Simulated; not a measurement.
# K3Cu4O4, PBE: a self-consistent calculation at fixed positions

Program: an electronic-structure code (development build), plane waves with its own PAW datasets. The cell is a crystal's, with a point defect. It was generated, and needn't be a real material.

## Input

Lengths are in Å, energies in eV and positions fractional. Keys for the starting density, mixing and convergence are left out.

```yaml
crystal:
  lattice:
    - [0.078362, 0.060213, 5.065851]
    - [4.760362, -4.743695, 2.548522]
    - [4.453499, 4.515194, -2.413838]
  atoms:
    - { symbol: K, position: [0.06188, 0.201803, 0.819139] }
    - { symbol: K, position: [0.752753, 0.80727, 0.801136] }
    - { symbol: K, position: [0.43793, 0.813943, 0.178044] }
    - { symbol: Cu, position: [0.082982, 0.500243, 0.216596] }
    - { symbol: Cu, position: [0.381304, 0.208976, 0.4746] }
    - { symbol: Cu, position: [0.40431, 0.504948, 0.774816] }
    - { symbol: Cu, position: [0.123224, 0.789799, 0.522774] }
    - { symbol: O, position: [0.232536, 0.772725, 0.775211] }
    - { symbol: O, position: [0.007822, 0.767968, 0.215016] }
    - { symbol: O, position: [0.232068, 0.227191, 0.222756] }
    - { symbol: O, position: [0.55804, 0.2183, 0.780027] }
kpoints:
  mp_grid: { grid: [4, 3, 3], shift: [0.5, 0.5, 0.5] }
magnetization:
  spin_polarized: false
scf:
  occupations: { method: fermi_dirac }
  lower_state_search: "off"
hamiltonian:
  pseudopotentials: { kind: paw }
  xc: pbe
basis:
  ecutwfc: 420
```

## Result

- Free energy: -33381.6882 eV per cell, -3034.6989 eV per atom (its zero depends on the PAW datasets)
- Energy extrapolated to zero smearing: -33381.6023 eV per cell
- Valence electrons: 127
- k-points at the start of the run: 18
- Spin: not polarised

Electrons near each atom are the smooth valence density's integral over a sphere (radii in Å: K 1.40, Cu 1.40, O 0.95). The spheres may overlap, only waves up to 11 Å⁻¹ are summed, and the values aren't ionic charges.

| Atom | Electrons |
|---|---|
| K 1 | 7.94 |
| K 2 | 7.95 |
| K 3 | 7.94 |
| Cu 4 | 19.07 |
| Cu 5 | 19.51 |
| Cu 6 | 18.98 |
| Cu 7 | 19.56 |
| O 8 | 5.85 |
| O 9 | 5.62 |
| O 10 | 5.77 |
| O 11 | 5.58 |

Long-wave Fourier components of the smooth valence density, as its integral over the cell times exp(-iG·r), in electrons:

| h k l | d, Å | Re | Im |
|---|---|---|---|
| 0 1 0 | 6.714 | -15.1 | 7.60 |
| 0 0 1 | 6.387 | -15.3 | 7.18 |
| 0 1 -1 | 4.654 | -11.1 | 0.20 |
| 0 1 1 | 4.601 | -11.0 | 4.01 |
| 1 1 0 | 4.495 | -5.02 | 33.2 |
| 1 0 0 | 4.493 | 2.05 | -48.0 |
| 1 1 -1 | 4.403 | 1.09 | -53.3 |
| 1 0 -1 | 4.379 | 8.72 | 40.8 |
| 0 2 0 | 3.357 | -27.2 | 2.48 |
| 1 2 0 | 3.265 | -4.55 | 16.4 |
| 1 -1 0 | 3.263 | 1.20 | -10.1 |
| 1 2 -1 | 3.238 | -5.03 | -4.09 |
| 1 0 1 | 3.229 | -4.56 | -5.18 |
| 1 1 1 | 3.220 | -5.87 | 17.8 |

This state isn't known to be the ground state.
